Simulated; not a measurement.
# SnO2, a composed functional: a self-consistent calculation at fixed positions

Program: an electronic-structure code (development build), plane waves with its own PAW datasets. The cell is a known structure type with other elements put in, at an estimated volume. It was generated, and needn't be a real material.

## Input

Lengths are in Å, energies in eV and positions fractional. Keys for the starting density, mixing and convergence are left out.

```yaml
crystal:
  lattice:
    - [0.0, 2.661967, 2.661967]
    - [2.661967, 0.0, 2.661967]
    - [2.661967, 2.661967, 0.0]
  atoms:
    - { symbol: Sn, position: [0.0, 0.0, 0.0] }
    - { symbol: O, position: [0.25, 0.25, 0.25] }
    - { symbol: O, position: [0.75, 0.75, 0.75] }
kpoints:
  mp_grid: { grid: [6, 6, 6], shift: [0.0, 0.0, 0.0] }
magnetization:
  spin_polarized: false
scf:
  occupations: { method: fermi_dirac, width: 0.1109 }
  lower_state_search: "off"
hamiltonian:
  pseudopotentials: { kind: paw }
  xc: { exchange: { b88: 0.42, pbe: 0.58 }, correlation: pbe }
basis:
  ecutwfc: 420
```

## Result

- Free energy: -7167.4264 eV per cell, -2389.1421 eV per atom (its zero depends on the PAW datasets)
- Energy extrapolated to zero smearing: -7167.4236 eV per cell
- Valence electrons: 26
- k-points at the start of the run: 16
- Spin: not polarised

Electrons near each atom are the smooth valence density's integral over a sphere (radii in Å: Sn 1.40, O 0.95). The spheres may overlap, only waves up to 11 Å⁻¹ are summed, and the values aren't ionic charges.

| Atom | Electrons |
|---|---|
| Sn 1 | 12.04 |
| O 2 | 5.61 |
| O 3 | 5.61 |

Long-wave Fourier components of the smooth valence density, as its integral over the cell times exp(-iG·r), in electrons:

| h k l | d, Å | Re | Im |
|---|---|---|---|
| 0 1 0 | 3.074 | 8.22 | 0.00 |
| 1 0 0 | 3.074 | 8.22 | 0.00 |
| 1 1 1 | 3.074 | 8.22 | 0.00 |
| 0 0 1 | 3.074 | 8.22 | 0.00 |
| 0 1 1 | 2.662 | -1.01 | 0.00 |
| 1 0 1 | 2.662 | -1.01 | 0.00 |
| 1 1 0 | 2.662 | -1.01 | 0.00 |
| 1 -1 0 | 1.882 | 10.4 | 0.00 |
| 1 2 1 | 1.882 | 10.4 | 0.00 |
| 2 1 1 | 1.882 | 10.4 | 0.00 |
| 0 1 -1 | 1.882 | 10.4 | 0.00 |
| 1 0 -1 | 1.882 | 10.4 | 0.00 |
| 1 1 2 | 1.882 | 10.4 | 0.00 |
| 0 2 1 | 1.605 | 3.79 | 0.00 |

This state isn't known to be the ground state.
